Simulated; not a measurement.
# Pd2Ti4, PBE: a self-consistent calculation at fixed positions

Program: an electronic-structure code (development build), plane waves with its own PAW datasets. The cell is strained, with displaced atoms. It was generated, and needn't be a real material.

## Input

Lengths are in Å, energies in eV and positions fractional. Keys for the starting density, mixing and convergence are left out.

```yaml
crystal:
  lattice:
    - [-1.438879, 1.513653, 5.078183]
    - [3.097829, 0.0093, 0.064778]
    - [0.0186, 6.32226, -0.076543]
  atoms:
    - { symbol: Pd, position: [0.004474, 0.992288, 0.00956] }
    - { symbol: Pd, position: [0.969768, 0.943163, 0.534084] }
    - { symbol: Ti, position: [0.692335, 0.333818, 0.316303] }
    - { symbol: Ti, position: [0.717048, 0.298032, 0.856126] }
    - { symbol: Ti, position: [0.296272, 0.606463, 0.17492] }
    - { symbol: Ti, position: [0.357335, 0.703094, 0.642383] }
kpoints:
  mp_grid: { grid: [4, 6, 3], shift: [0.0, 0.0, 0.0] }
magnetization:
  spin_polarized: false
scf:
  occupations: { method: fermi_dirac }
  lower_state_search: "off"
hamiltonian:
  pseudopotentials: { kind: paw }
  xc: pbe
basis:
  ecutwfc: 420
```

## Result

- Free energy: -23946.2322 eV per cell, -3991.0387 eV per atom (its zero depends on the PAW datasets)
- Energy extrapolated to zero smearing: -23946.1327 eV per cell
- Valence electrons: 84
- k-points at the start of the run: 38
- Spin: not polarised

Electrons near each atom are the smooth valence density's integral over a sphere (radii in Å: Pd 1.40, Ti 1.40). The spheres may overlap, only waves up to 11 Å⁻¹ are summed, and the values aren't ionic charges.

| Atom | Electrons |
|---|---|
| Pd 1 | 17.55 |
| Pd 2 | 17.43 |
| Ti 3 | 10.96 |
| Ti 4 | 11.01 |
| Ti 5 | 10.85 |
| Ti 6 | 10.79 |

Long-wave Fourier components of the smooth valence density, as its integral over the cell times exp(-iG·r), in electrons:

| h k l | d, Å | Re | Im |
|---|---|---|---|
| 0 0 1 | 6.082 | 0.75 | -0.06 |
| 1 0 0 | 5.125 | 15.8 | 4.23 |
| 1 0 1 | 4.585 | 1.06 | 1.07 |
| 1 0 -1 | 3.479 | 4.56 | -1.88 |
| 0 0 2 | 3.041 | 9.85 | -6.85 |
| 1 0 2 | 2.999 | 4.01 | -2.67 |
| 0 1 0 | 2.998 | 8.93 | 2.85 |
| 1 -1 0 | 2.930 | 5.31 | 0.71 |
| 0 1 1 | 2.772 | -2.54 | -0.74 |
| 1 -1 1 | 2.731 | -0.95 | 0.52 |
| 2 0 1 | 2.633 | -6.84 | -1.67 |
| 0 1 -1 | 2.613 | 2.07 | -12.5 |
| 2 0 0 | 2.563 | 2.31 | 6.11 |
| 1 -1 -1 | 2.557 | 0.28 | 0.28 |

This state isn't known to be the ground state.
